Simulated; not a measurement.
# V2O8Tm2, a composed functional: a self-consistent calculation at fixed positions

Program: an electronic-structure code (development build), plane waves with its own PAW datasets. The cell is strained, with displaced atoms. It was generated, and needn't be a real material.

## Input

Lengths are in Å, energies in eV and positions fractional. Keys for the starting density, mixing and convergence are left out.

```yaml
crystal:
  lattice:
    - [-3.56321406, 3.35314794, 3.00490986]
    - [3.41322835, -3.44330684, 2.93736346]
    - [3.44296764, 3.32306042, -3.10670217]
  atoms:
    - { symbol: V, position: [0.49804139, 0.4863772, 0.99601943] }
    - { symbol: V, position: [0.24781875, 0.75280213, 0.49836595] }
    - { symbol: O, position: [0.54147846, 0.34994075, 0.19694875] }
    - { symbol: O, position: [0.11791694, 0.41760811, 0.32258371] }
    - { symbol: O, position: [0.16141174, 0.35749974, 0.81416263] }
    - { symbol: O, position: [0.10054272, 0.79047015, 0.68499676] }
    - { symbol: O, position: [0.21090686, 0.89611436, 0.3059652] }
    - { symbol: O, position: [0.64893615, 0.46660943, 0.80673993] }
    - { symbol: O, position: [0.57964388, 0.89101517, 0.6842886] }
    - { symbol: O, position: [0.63646972, 0.82412363, 0.17384645] }
    - { symbol: Tm, position: [0.00932164, 0.01110536, 0.00652007] }
    - { symbol: Tm, position: [0.73932191, 0.25451613, 0.50357605] }
kpoints:
  mp_grid: { grid: [4, 4, 4], shift: [0.0, 0.5, 0.0] }
magnetization:
  spin_polarized: false
scf:
  occupations: { method: cold, width: 0.2414 }
  lower_state_search: "off"
hamiltonian:
  pseudopotentials: { kind: paw }
  xc: { exchange: { slater: 0.76, pbe: 0.24 }, correlation: lda }
basis:
  ecutwfc: 420
```

## Result

- Free energy: -35757.6865 eV per cell, -2979.8072 eV per atom (its zero depends on the PAW datasets)
- Energy extrapolated to zero smearing: -35757.6993 eV per cell
- Valence electrons: 120
- k-points at the start of the run: 32
- Spin: not polarised

Electrons near each atom are the smooth valence density's integral over a sphere (radii in Å: V 1.40, O 0.95, Tm 1.40). The spheres may overlap, only waves up to 11 Å⁻¹ are summed, and the values aren't ionic charges.

| Atom | Electrons |
|---|---|
| V 1 | 17.60 |
| V 2 | 17.93 |
| O 3 | 5.95 |
| O 4 | 5.97 |
| O 5 | 5.96 |
| O 6 | 5.88 |
| O 7 | 5.96 |
| O 8 | 5.89 |
| O 9 | 6.02 |
| O 10 | 5.92 |
| Tm 11 | 21.07 |
| Tm 12 | 21.09 |

Long-wave Fourier components of the smooth valence density, as its integral over the cell times exp(-iG·r), in electrons:

| h k l | d, Å | Re | Im |
|---|---|---|---|
| 1 -1 0 | 4.868 | 0.27 | -2.45 |
| 0 0 1 | 4.692 | -0.32 | -0.07 |
| 1 0 -1 | 4.601 | 7.44 | -5.58 |
| 0 1 -1 | 4.505 | 5.86 | 4.72 |
| 0 1 0 | 4.376 | 3.92 | -6.32 |
| 1 0 0 | 4.365 | 3.24 | 3.03 |
| 1 -1 -1 | 3.423 | 57.1 | 2.60 |
| 1 -1 1 | 3.335 | 55.7 | 0.88 |
| 1 1 -1 | 2.967 | -0.81 | -1.71 |
| 2 -1 -1 | 2.778 | -1.24 | 2.14 |
| 1 0 -2 | 2.744 | -0.17 | 1.96 |
| 1 -2 1 | 2.715 | 0.94 | 2.65 |
| 1 -2 0 | 2.708 | 2.73 | 0.32 |
| 2 -1 0 | 2.700 | 4.43 | -1.61 |

This state isn't known to be the ground state.
